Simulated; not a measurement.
# Tl2Se4Al2, PBE: a self-consistent calculation at fixed positions

Program: an electronic-structure code (development build), plane waves with its own PAW datasets. The cell is strained, with displaced atoms. It was generated, and needn't be a real material.

## Input

Lengths are in Å, energies in eV and positions fractional. Keys for the starting density, mixing and convergence are left out.

```yaml
crystal:
  lattice:
    - [-0.060795, 0.03259, 6.294919]
    - [3.992982, -4.22645, 3.087435]
    - [3.829672, 4.002345, -3.165589]
  atoms:
    - { symbol: Tl, position: [0.23659, 0.986749, 0.990397] }
    - { symbol: Tl, position: [0.816849, 0.955912, 0.98304] }
    - { symbol: Se, position: [0.728766, 0.53049, 0.887261] }
    - { symbol: Se, position: [0.160104, 0.15996, 0.509832] }
    - { symbol: Se, position: [0.346737, 0.499064, 0.160963] }
    - { symbol: Se, position: [0.83059, 0.881336, 0.494048] }
    - { symbol: Al, position: [0.756639, 0.472152, 0.521321] }
    - { symbol: Al, position: [0.261718, 0.565107, 0.590401] }
kpoints:
  mp_grid: { grid: [4, 3, 3], shift: [0.0, 0.5, 0.0] }
magnetization:
  spin_polarized: false
scf:
  occupations: { method: fermi_dirac }
  lower_state_search: "off"
hamiltonian:
  pseudopotentials: { kind: paw }
  xc: pbe
basis:
  ecutwfc: 420
```

## Result

- Free energy: -45843.0929 eV per cell, -5730.3866 eV per atom (its zero depends on the PAW datasets)
- Energy extrapolated to zero smearing: -45843.0923 eV per cell
- Valence electrons: 96
- k-points at the start of the run: 19
- Spin: not polarised

Electrons near each atom are the smooth valence density's integral over a sphere (radii in Å: Tl 1.40, Se 1.40, Al 1.40). The spheres may overlap, only waves up to 11 Å⁻¹ are summed, and the values aren't ionic charges.

| Atom | Electrons |
|---|---|
| Tl 1 | 11.26 |
| Tl 2 | 11.29 |
| Se 3 | 15.06 |
| Se 4 | 14.94 |
| Se 5 | 14.97 |
| Se 6 | 14.98 |
| Al 7 | 2.12 |
| Al 8 | 1.84 |

Long-wave Fourier components of the smooth valence density, as its integral over the cell times exp(-iG·r), in electrons:

| h k l | d, Å | Re | Im |
|---|---|---|---|
| 0 1 0 | 5.837 | 7.32 | 4.43 |
| 0 0 1 | 5.522 | 7.68 | 0.40 |
| 1 0 0 | 5.027 | 9.25 | 1.90 |
| 1 1 -1 | 4.982 | -3.86 | 1.80 |
| 1 0 -1 | 4.948 | 2.37 | -3.28 |
| 1 1 0 | 4.856 | 1.85 | -1.60 |
| 0 1 -1 | 4.126 | -11.9 | 3.33 |
| 0 1 1 | 3.906 | -14.3 | 10.3 |
| 1 -1 0 | 3.237 | 37.1 | 0.28 |
| 1 2 -1 | 3.187 | 35.9 | -8.23 |
| 1 -1 -1 | 3.161 | -25.4 | -5.91 |
| 2 1 -1 | 3.147 | 28.1 | -7.19 |
| 1 1 -2 | 3.104 | -24.7 | 0.56 |
| 1 0 1 | 3.103 | -26.6 | 7.41 |

This state isn't known to be the ground state.
